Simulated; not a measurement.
# Rh2Ag6I4, LDA: a self-consistent calculation at fixed positions

Program: an electronic-structure code (development build), plane waves with its own PAW datasets. The cell is a known structure type with other elements put in, at an estimated volume. It was generated, and needn't be a real material.

## Input

Lengths are in Å, energies in eV and positions fractional. Keys for the starting density, mixing and convergence are left out.

```yaml
crystal:
  lattice:
    - [0.0, 4.467883, 0.0]
    - [8.421672, -2.233941, 0.0]
    - [3.518571, 0.0, -8.448664]
  atoms:
    - { symbol: Rh, position: [0.1369, 0.2738, 0.9542] }
    - { symbol: Rh, position: [0.8631, 0.7262, 0.0458] }
    - { symbol: Ag, position: [0.5903, 0.1806, 0.3615] }
    - { symbol: Ag, position: [0.4097, 0.8194, 0.6385] }
    - { symbol: I, position: [0.522, 0.044, 0.7704] }
    - { symbol: I, position: [0.478, 0.956, 0.2296] }
    - { symbol: Ag, position: [0.0566, 0.1132, 0.6005] }
    - { symbol: Ag, position: [0.9434, 0.8868, 0.3995] }
    - { symbol: I, position: [0.1945, 0.389, 0.3152] }
    - { symbol: I, position: [0.8055, 0.611, 0.6848] }
    - { symbol: Ag, position: [0.6891, 0.3782, 0.5585] }
    - { symbol: Ag, position: [0.3109, 0.6218, 0.4415] }
kpoints:
  mp_grid: { grid: [4, 3, 2], shift: [0.5, 0.0, 0.0] }
magnetization:
  spin_polarized: false
scf:
  occupations: { method: fermi_dirac }
  lower_state_search: "off"
hamiltonian:
  pseudopotentials: { kind: paw }
  xc: lda
basis:
  ecutwfc: 420
```

## Result

- Free energy: -86716.8725 eV per cell, -7226.4060 eV per atom (its zero depends on the PAW datasets)
- Energy extrapolated to zero smearing: -86716.6276 eV per cell
- Valence electrons: 216
- k-points at the start of the run: 12
- Spin: not polarised

Electrons near each atom are the smooth valence density's integral over a sphere (radii in Å: Rh 1.40, Ag 1.40, I 1.40). The spheres may overlap, only waves up to 11 Å⁻¹ are summed, and the values aren't ionic charges.

| Atom | Electrons |
|---|---|
| Rh 1 | 15.71 |
| Rh 2 | 15.71 |
| Ag 3 | 18.14 |
| Ag 4 | 18.14 |
| I 5 | 15.16 |
| I 6 | 15.16 |
| Ag 7 | 18.16 |
| Ag 8 | 18.16 |
| I 9 | 15.12 |
| I 10 | 15.12 |
| Ag 11 | 18.11 |
| Ag 12 | 18.11 |

Long-wave Fourier components of the smooth valence density, as its integral over the cell times exp(-iG·r), in electrons:

| h k l | d, Å | Re | Im |
|---|---|---|---|
| 0 0 1 | 8.449 | -63.2 | 0.00 |
| 0 1 0 | 7.774 | 17.6 | 0.00 |
| 0 1 1 | 7.284 | -1.79 | 0.00 |
| 0 1 -1 | 4.864 | 3.29 | 0.00 |
| 0 1 2 | 4.510 | -3.00 | 0.00 |
| 1 0 0 | 4.294 | -7.62 | 0.00 |
| 1 -1 0 | 4.294 | -7.62 | 0.00 |
| 0 0 2 | 4.224 | 7.28 | 0.00 |
| 0 2 1 | 4.197 | 7.23 | 0.00 |
| 1 0 1 | 4.004 | 3.23 | 0.00 |
| 1 -1 -1 | 4.004 | 3.23 | 0.00 |
| 0 2 0 | 3.887 | -12.9 | 0.00 |
| 1 -1 1 | 3.674 | 23.2 | 0.00 |
| 1 0 -1 | 3.674 | 23.2 | 0.00 |

This state isn't known to be the ground state.
